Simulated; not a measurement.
# HfTe2F6, r2SCAN: a self-consistent calculation at fixed positions

Program: an electronic-structure code (development build), plane waves with its own PAW datasets. The cell is a known structure type with other elements put in, at an estimated volume. It was generated, and needn't be a real material.

## Input

Lengths are in Å, energies in eV and positions fractional. Keys for the starting density, mixing and convergence are left out.

```yaml
crystal:
  lattice:
    - [3.056188, 5.293472, 0.0]
    - [-3.056188, 5.293472, 0.0]
    - [0.0, 0.0, 4.782768]
  atoms:
    - { symbol: Hf, position: [0.0, 0.0, 0.0] }
    - { symbol: Te, position: [0.3333, 0.3334, 0.692] }
    - { symbol: Te, position: [0.6667, 0.6666, 0.308] }
    - { symbol: F, position: [0.16, 0.68, 0.198] }
    - { symbol: F, position: [0.16, 0.16, 0.198] }
    - { symbol: F, position: [0.68, 0.16, 0.198] }
    - { symbol: F, position: [0.84, 0.32, 0.802] }
    - { symbol: F, position: [0.32, 0.84, 0.802] }
    - { symbol: F, position: [0.84, 0.84, 0.802] }
kpoints:
  mp_grid: { grid: [4, 4, 4], shift: [0.0, 0.0, 0.0] }
magnetization:
  spin_polarized: false
scf:
  occupations: { method: fermi_dirac, width: 0.0117 }
  lower_state_search: "off"
hamiltonian:
  pseudopotentials: { kind: paw }
  xc: r2scan
basis:
  ecutwfc: 500
```

## Result

- Free energy: -34582.5933 eV per cell, -3842.5104 eV per atom (its zero depends on the PAW datasets)
- Energy extrapolated to zero smearing: -34582.5928 eV per cell
- Valence electrons: 100
- k-points at the start of the run: 24
- Spin: not polarised

Electrons near each atom are the smooth valence density's integral over a sphere (radii in Å: Hf 1.40, Te 1.40, F 0.96). The spheres may overlap, only waves up to 11 Å⁻¹ are summed, and the values aren't ionic charges.

| Atom | Electrons |
|---|---|
| Hf 1 | 25.03 |
| Te 2 | 13.57 |
| Te 3 | 13.57 |
| F 4 | 6.77 |
| F 5 | 6.78 |
| F 6 | 6.78 |
| F 7 | 6.77 |
| F 8 | 6.78 |
| F 9 | 6.78 |

Long-wave Fourier components of the smooth valence density, as its integral over the cell times exp(-iG·r), in electrons:

| h k l | d, Å | Re | Im |
|---|---|---|---|
| 0 1 0 | 5.293 | 17.6 | 0.00 |
| 1 0 0 | 5.293 | 17.6 | 0.00 |
| 1 1 0 | 5.293 | 17.6 | 0.00 |
| 0 0 1 | 4.783 | 24.9 | 0.00 |
| 0 1 1 | 3.549 | 33.4 | 0.00 |
| 0 1 -1 | 3.549 | 17.1 | 0.00 |
| 1 0 1 | 3.549 | 33.4 | 0.00 |
| 1 0 -1 | 3.549 | 17.1 | 0.00 |
| 1 1 1 | 3.549 | 17.1 | 0.00 |
| 1 1 -1 | 3.549 | 33.4 | 0.00 |
| 1 -1 0 | 3.056 | 25.2 | 0.00 |
| 1 2 0 | 3.056 | 25.2 | 0.00 |
| 2 1 0 | 3.056 | 25.2 | 0.00 |
| 0 2 0 | 2.647 | -7.47 | 0.00 |

This state isn't known to be the ground state.
